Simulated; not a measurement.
# Sn4Pd4Ce4, PBEsol: a self-consistent calculation at fixed positions

Program: an electronic-structure code (development build), plane waves with its own PAW datasets. The cell is strained, with displaced atoms. It was generated, and needn't be a real material.

## Input

Lengths are in Å, energies in eV and positions fractional. Keys for the starting density, mixing and convergence are left out.

```yaml
crystal:
  lattice:
    - [7.56067, 0.103938, -0.203023]
    - [0.064849, 4.786927, -0.013829]
    - [-0.21495, -0.023467, 7.737519]
  atoms:
    - { symbol: Sn, position: [0.28908, 0.261908, 0.402484] }
    - { symbol: Sn, position: [0.190664, 0.7662, 0.922] }
    - { symbol: Sn, position: [0.816937, 0.233282, 0.088565] }
    - { symbol: Sn, position: [0.708446, 0.723482, 0.594176] }
    - { symbol: Pd, position: [0.192578, 0.238236, 0.098962] }
    - { symbol: Pd, position: [0.297559, 0.730667, 0.58226] }
    - { symbol: Pd, position: [0.691467, 0.245446, 0.422297] }
    - { symbol: Pd, position: [0.802336, 0.741129, 0.910423] }
    - { symbol: Ce, position: [0.018645, 0.22609, 0.702589] }
    - { symbol: Ce, position: [0.493424, 0.735509, 0.191692] }
    - { symbol: Ce, position: [0.512754, 0.268671, 0.804703] }
    - { symbol: Ce, position: [0.997475, 0.768603, 0.294962] }
kpoints:
  mp_grid: { grid: [3, 4, 3], shift: [0.0, 0.5, 0.5] }
magnetization:
  spin_polarized: false
scf:
  occupations: { method: fermi_dirac }
  lower_state_search: "off"
hamiltonian:
  pseudopotentials: { kind: paw }
  xc: pbesol
basis:
  ecutwfc: 420
```

## Result

- Free energy: -77373.7226 eV per cell, -6447.8102 eV per atom (its zero depends on the PAW datasets)
- Energy extrapolated to zero smearing: -77373.3024 eV per cell
- Valence electrons: 176
- k-points at the start of the run: 18
- Spin: not polarised

Electrons near each atom are the smooth valence density's integral over a sphere (radii in Å: Sn 1.40, Pd 1.40, Ce 1.40). The spheres may overlap, only waves up to 11 Å⁻¹ are summed, and the values aren't ionic charges.

| Atom | Electrons |
|---|---|
| Sn 1 | 12.53 |
| Sn 2 | 12.48 |
| Sn 3 | 12.46 |
| Sn 4 | 12.46 |
| Pd 5 | 17.47 |
| Pd 6 | 17.29 |
| Pd 7 | 17.29 |
| Pd 8 | 17.39 |
| Ce 9 | 9.31 |
| Ce 10 | 9.29 |
| Ce 11 | 9.29 |
| Ce 12 | 9.34 |

Long-wave Fourier components of the smooth valence density, as its integral over the cell times exp(-iG·r), in electrons:

| h k l | d, Å | Re | Im |
|---|---|---|---|
| 0 0 1 | 7.729 | 0.72 | -1.32 |
| 1 0 0 | 7.550 | 3.80 | -1.10 |
| 1 0 -1 | 5.554 | 23.6 | 1.34 |
| 1 0 1 | 5.260 | 15.2 | -0.40 |
| 0 1 0 | 4.785 | -1.03 | -0.14 |
| 1 1 0 | 4.092 | 4.35 | -0.73 |
| 0 1 -1 | 4.077 | 29.3 | 3.96 |
| 0 1 1 | 4.060 | -21.0 | -1.28 |
| 1 -1 0 | 3.993 | 5.95 | -0.74 |
| 0 0 2 | 3.864 | 21.3 | -1.94 |
| 2 0 0 | 3.775 | -48.0 | -3.53 |
| 1 1 -1 | 3.668 | -12.1 | -4.33 |
| 1 -1 -1 | 3.584 | 8.76 | -1.05 |
| 1 1 1 | 3.567 | -12.1 | -2.70 |

This state isn't known to be the ground state.
